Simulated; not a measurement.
# Ga4Se4, r2SCAN: a self-consistent calculation at fixed positions

Program: an electronic-structure code (development build), plane waves with its own PAW datasets. The cell is a known structure type with other elements put in, then strained and with its atoms displaced. It was generated, and needn't be a real material.

## Input

Lengths are in Å, energies in eV and positions fractional. Keys for the starting density, mixing and convergence are left out.

```yaml
crystal:
  lattice:
    - [1.908409, 3.441156, -0.042491]
    - [-1.831428, 3.396711, -0.006233]
    - [-0.156765, -0.121624, 16.170474]
  atoms:
    - { symbol: Ga, position: [0.316517, 0.355512, 0.171046] }
    - { symbol: Ga, position: [0.654525, 0.65157, 0.666009] }
    - { symbol: Ga, position: [0.339075, 0.331685, 0.32892] }
    - { symbol: Ga, position: [0.656553, 0.656583, 0.828591] }
    - { symbol: Se, position: [0.339811, 0.349281, 0.596154] }
    - { symbol: Se, position: [0.650258, 0.677848, 0.098327] }
    - { symbol: Se, position: [0.306796, 0.350928, 0.895909] }
    - { symbol: Se, position: [0.693793, 0.654872, 0.401943] }
kpoints:
  mp_grid: { grid: [5, 6, 2], shift: [0.5, 0.0, 0.5] }
magnetization:
  spin_polarized: false
scf:
  occupations: { method: fermi_dirac }
  lower_state_search: "off"
hamiltonian:
  pseudopotentials: { kind: paw }
  xc: r2scan
basis:
  ecutwfc: 500
```

## Result

- Free energy: -37078.6948 eV per cell, -4634.8368 eV per atom (its zero depends on the PAW datasets)
- Energy extrapolated to zero smearing: -37078.6947 eV per cell
- Valence electrons: 116
- k-points at the start of the run: 30
- Spin: not polarised

Electrons near each atom are the smooth valence density's integral over a sphere (radii in Å: Ga 1.40, Se 1.40). The spheres may overlap, only waves up to 11 Å⁻¹ are summed, and the values aren't ionic charges.

| Atom | Electrons |
|---|---|
| Ga 1 | 11.99 |
| Ga 2 | 12.01 |
| Ga 3 | 11.99 |
| Ga 4 | 12.03 |
| Se 5 | 15.07 |
| Se 6 | 15.05 |
| Se 7 | 15.10 |
| Se 8 | 15.06 |

Long-wave Fourier components of the smooth valence density, as the integral over the cell of the density times exp(-iG·r), in electrons:

| h k l | d, Å | Re | Im |
|---|---|---|---|
| 0 0 1 | 16.167 | -0.85 | 0.12 |
| 0 0 2 | 8.084 | -6.78 | 0.00 |
| 0 0 3 | 5.389 | -1.99 | 0.60 |
| 0 0 4 | 4.042 | -57.8 | -2.62 |
| 1 1 0 | 3.418 | -39.7 | -0.12 |
| 1 1 -1 | 3.354 | -7.32 | -4.06 |
| 1 1 1 | 3.334 | 6.31 | 1.13 |
| 1 0 0 | 3.312 | -40.8 | -1.38 |
| 1 0 -1 | 3.260 | 5.01 | -1.11 |
| 0 1 0 | 3.249 | -46.2 | 1.14 |
| 0 0 5 | 3.233 | 1.33 | -2.10 |
| 1 0 1 | 3.230 | -4.24 | -3.44 |
| 0 1 1 | 3.191 | -4.01 | -0.23 |
| 0 1 -1 | 3.179 | 6.00 | 2.62 |

This state isn't known to be the ground state.
